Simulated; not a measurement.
# In3Dy3Pt3, r2SCAN: a self-consistent calculation at fixed positions

Program: an electronic-structure code (development build), plane waves with its own PAW datasets. The cell matches entry 1524354 of the Crystallography Open Database, at 1.022 times its volume per atom.

## Input

Lengths are in Å, energies in eV and positions fractional. Keys for the starting density, mixing and convergence are left out.

```yaml
crystal:
  lattice:
    - [3.81738, 6.611894, 0.0]
    - [-3.81738, 6.611894, 0.0]
    - [0.0, 0.0, 3.877814]
  atoms:
    - { symbol: In, position: [0.245, 0.755, 0.0] }
    - { symbol: In, position: [0.755, 0.0, 0.0] }
    - { symbol: In, position: [0.0, 0.245, 0.0] }
    - { symbol: Dy, position: [0.585, 0.415, 0.5] }
    - { symbol: Dy, position: [0.415, 0.0, 0.5] }
    - { symbol: Dy, position: [0.0, 0.585, 0.5] }
    - { symbol: Pt, position: [0.3333, 0.3334, 0.0] }
    - { symbol: Pt, position: [0.6667, 0.6666, 0.0] }
    - { symbol: Pt, position: [0.0, 0.0, 0.5] }
kpoints:
  mp_grid: { grid: [3, 3, 5], shift: [0.0, 0.0, 0.5] }
magnetization:
  spin_polarized: false
scf:
  occupations: { method: fermi_dirac }
hamiltonian:
  pseudopotentials: { kind: paw }
  xc: r2scan
basis:
  ecutwfc: 500
```

## Result

- Free energy: -86295.9261 eV per cell, -9588.4362 eV per atom (its zero depends on the PAW datasets)
- Energy extrapolated to zero smearing: -86295.4698 eV per cell
- Valence electrons: 153
- k-points at the start of the run: 23 (the crystal's symmetry wasn't imposed)
- Spin: not polarised

Electrons near each atom are the smooth valence density's integral over a sphere (radii in Å: In 1.40, Dy 1.40, Pt 1.40). The spheres may overlap, only waves up to 11 Å⁻¹ are summed, and the values aren't ionic charges.

| Atom | Electrons |
|---|---|
| In 1 | 11.63 |
| In 2 | 11.62 |
| In 3 | 11.62 |
| Dy 4 | 17.83 |
| Dy 5 | 17.83 |
| Dy 6 | 17.83 |
| Pt 7 | 17.06 |
| Pt 8 | 17.06 |
| Pt 9 | 17.23 |

Long-wave Fourier components of the smooth valence density, as its integral over the cell times exp(-iG·r), in electrons:

| h k l | d, Å | Re | Im |
|---|---|---|---|
| 0 1 0 | 6.612 | -0.73 | 0.00 |
| 1 0 0 | 6.612 | -0.72 | 0.00 |
| 1 1 0 | 6.612 | -0.72 | 0.00 |
| 0 0 1 | 3.878 | -3.32 | 0.00 |
| 1 -1 0 | 3.817 | 12.8 | -10.1 |
| 1 2 0 | 3.817 | 12.8 | -10.1 |
| 2 1 0 | 3.817 | 12.8 | 10.1 |
| 0 1 1 | 3.345 | -5.50 | 0.00 |
| 0 1 -1 | 3.345 | -5.50 | 0.00 |
| 1 0 1 | 3.345 | -5.49 | 0.00 |
| 1 0 -1 | 3.345 | -5.49 | 0.00 |
| 1 1 1 | 3.345 | -5.49 | 0.00 |
| 1 1 -1 | 3.345 | -5.49 | 0.00 |
| 0 2 0 | 3.306 | 18.3 | -0.01 |

This state isn't known to be the ground state.
